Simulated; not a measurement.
# HfSi3, PBE: a self-consistent calculation at fixed positions

Program: an electronic-structure code (development build), plane waves with its own PAW datasets. The cell is a known structure type with other elements put in, at an estimated volume. It was generated, and needn't be a real material.

## Input

Lengths are in Å, energies in eV and positions fractional. Keys for the starting density, mixing and convergence are left out.

```yaml
crystal:
  lattice:
    - [0.0, 3.705688, 0.0]
    - [3.705688, 0.0, 0.0]
    - [1.852844, 1.852844, -4.312004]
  atoms:
    - { symbol: Hf, position: [0.0, 0.0, 0.0] }
    - { symbol: Si, position: [0.5, 0.5, 0.0] }
    - { symbol: Si, position: [0.75, 0.25, 0.5] }
    - { symbol: Si, position: [0.25, 0.75, 0.5] }
kpoints:
  mp_grid: { grid: [5, 5, 4], shift: [0.5, 0.5, 0.5] }
magnetization:
  spin_polarized: false
scf:
  occupations: { method: fermi_dirac }
  lower_state_search: "off"
hamiltonian:
  pseudopotentials: { kind: paw }
  xc: pbe
basis:
  ecutwfc: 420
```

## Result

- Free energy: -17629.1829 eV per cell, -4407.2957 eV per atom (its zero depends on the PAW datasets)
- Energy extrapolated to zero smearing: -17629.1588 eV per cell
- Valence electrons: 38
- k-points at the start of the run: 30
- Spin: not polarised

Electrons near each atom are the smooth valence density's integral over a sphere (radii in Å: Hf 1.40, Si 1.40). The spheres may overlap, only waves up to 11 Å⁻¹ are summed, and the values aren't ionic charges.

| Atom | Electrons |
|---|---|
| Hf 1 | 24.37 |
| Si 2 | 3.65 |
| Si 3 | 3.53 |
| Si 4 | 3.53 |

Long-wave Fourier components of the smooth valence density, as its integral over the cell times exp(-iG·r), in electrons:

| h k l | d, Å | Re | Im |
|---|---|---|---|
| 0 0 1 | 4.312 | 18.9 | 0.00 |
| 0 1 0 | 3.405 | 17.4 | 0.00 |
| 1 0 0 | 3.405 | 17.4 | 0.00 |
| 0 1 1 | 3.405 | 17.4 | 0.00 |
| 1 0 1 | 3.405 | 17.4 | 0.00 |
| 1 1 1 | 2.620 | 15.1 | 0.00 |
| 1 -1 0 | 2.620 | 15.1 | 0.00 |
| 0 1 -1 | 2.271 | 13.5 | 0.00 |
| 1 0 -1 | 2.271 | 13.5 | 0.00 |
| 0 1 2 | 2.271 | 13.5 | 0.00 |
| 1 0 2 | 2.271 | 13.5 | 0.00 |
| 1 1 0 | 2.239 | 14.4 | 0.00 |
| 1 1 2 | 2.239 | 14.4 | 0.00 |
| 1 -1 1 | 2.239 | 14.4 | 0.00 |

This state isn't known to be the ground state.
